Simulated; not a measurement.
# Li2Br4Rb2, PBE: a self-consistent calculation at fixed positions

Program: an electronic-structure code (development build), plane waves with its own PAW datasets. The cell is disordered. It was generated, and needn't be a real material.

## Input

Lengths are in Å, energies in eV and positions fractional. Keys for the starting density, mixing and convergence are left out.

```yaml
crystal:
  lattice:
    - [5.817252, -0.453332, -0.451003]
    - [-0.122966, 6.87942, -0.984512]
    - [-0.51061, 0.753479, 7.105558]
  atoms:
    - { symbol: Li, position: [0.605337, 0.336376, 0.917325] }
    - { symbol: Li, position: [0.917343, 0.54645, 0.274862] }
    - { symbol: Br, position: [0.499017, 0.295885, 0.372936] }
    - { symbol: Br, position: [0.781884, 0.042375, 0.173087] }
    - { symbol: Br, position: [0.243989, 0.030432, 0.083493] }
    - { symbol: Br, position: [0.859191, 0.719875, 0.906622] }
    - { symbol: Rb, position: [0.039989, 0.210853, 0.639551] }
    - { symbol: Rb, position: [0.468523, 0.791095, 0.490696] }
kpoints:
  mp_grid: { grid: [3, 3, 3], shift: [0.5, 0.5, 0.0] }
magnetization:
  spin_polarized: false
scf:
  occupations: { method: gaussian, width: 0.0709 }
  lower_state_search: "off"
hamiltonian:
  pseudopotentials: { kind: paw }
  xc: pbe
basis:
  ecutwfc: 420
```

## Result

- Free energy: -18082.3800 eV per cell, -2260.2975 eV per atom (its zero depends on the PAW datasets)
- Energy extrapolated to zero smearing: -18082.3799 eV per cell
- Valence electrons: 52
- k-points at the start of the run: 14
- Spin: not polarised

Electrons near each atom are the smooth valence density's integral over a sphere (radii in Å: Li 1.40, Br 1.40, Rb 1.40). The spheres may overlap, only waves up to 11 Å⁻¹ are summed, and the values aren't ionic charges.

| Atom | Electrons |
|---|---|
| Li 1 | 2.25 |
| Li 2 | 2.22 |
| Br 3 | 6.05 |
| Br 4 | 6.08 |
| Br 5 | 6.09 |
| Br 6 | 6.03 |
| Rb 7 | 7.45 |
| Rb 8 | 7.45 |

Long-wave Fourier components of the smooth valence density, as its integral over the cell times exp(-iG·r), in electrons:

| h k l | d, Å | Re | Im |
|---|---|---|---|
| 0 0 1 | 7.068 | -1.39 | -5.37 |
| 0 1 0 | 6.918 | 8.99 | -4.04 |
| 1 0 0 | 5.758 | -0.71 | 3.77 |
| 0 1 -1 | 5.069 | 5.37 | 6.50 |
| 1 0 -1 | 4.858 | 6.27 | -2.49 |
| 0 1 1 | 4.828 | 2.22 | -1.54 |
| 1 -1 0 | 4.635 | 3.95 | -1.17 |
| 1 1 0 | 4.242 | -1.84 | -5.48 |
| 1 0 1 | 4.152 | 7.63 | 9.89 |
| 1 -1 -1 | 4.058 | 5.97 | -15.2 |
| 1 1 -1 | 3.899 | -7.67 | 8.01 |
| 1 -1 1 | 3.717 | -0.43 | -6.93 |
| 0 0 2 | 3.534 | 4.46 | -1.14 |
| 0 2 0 | 3.459 | -7.74 | -1.88 |

This state isn't known to be the ground state.
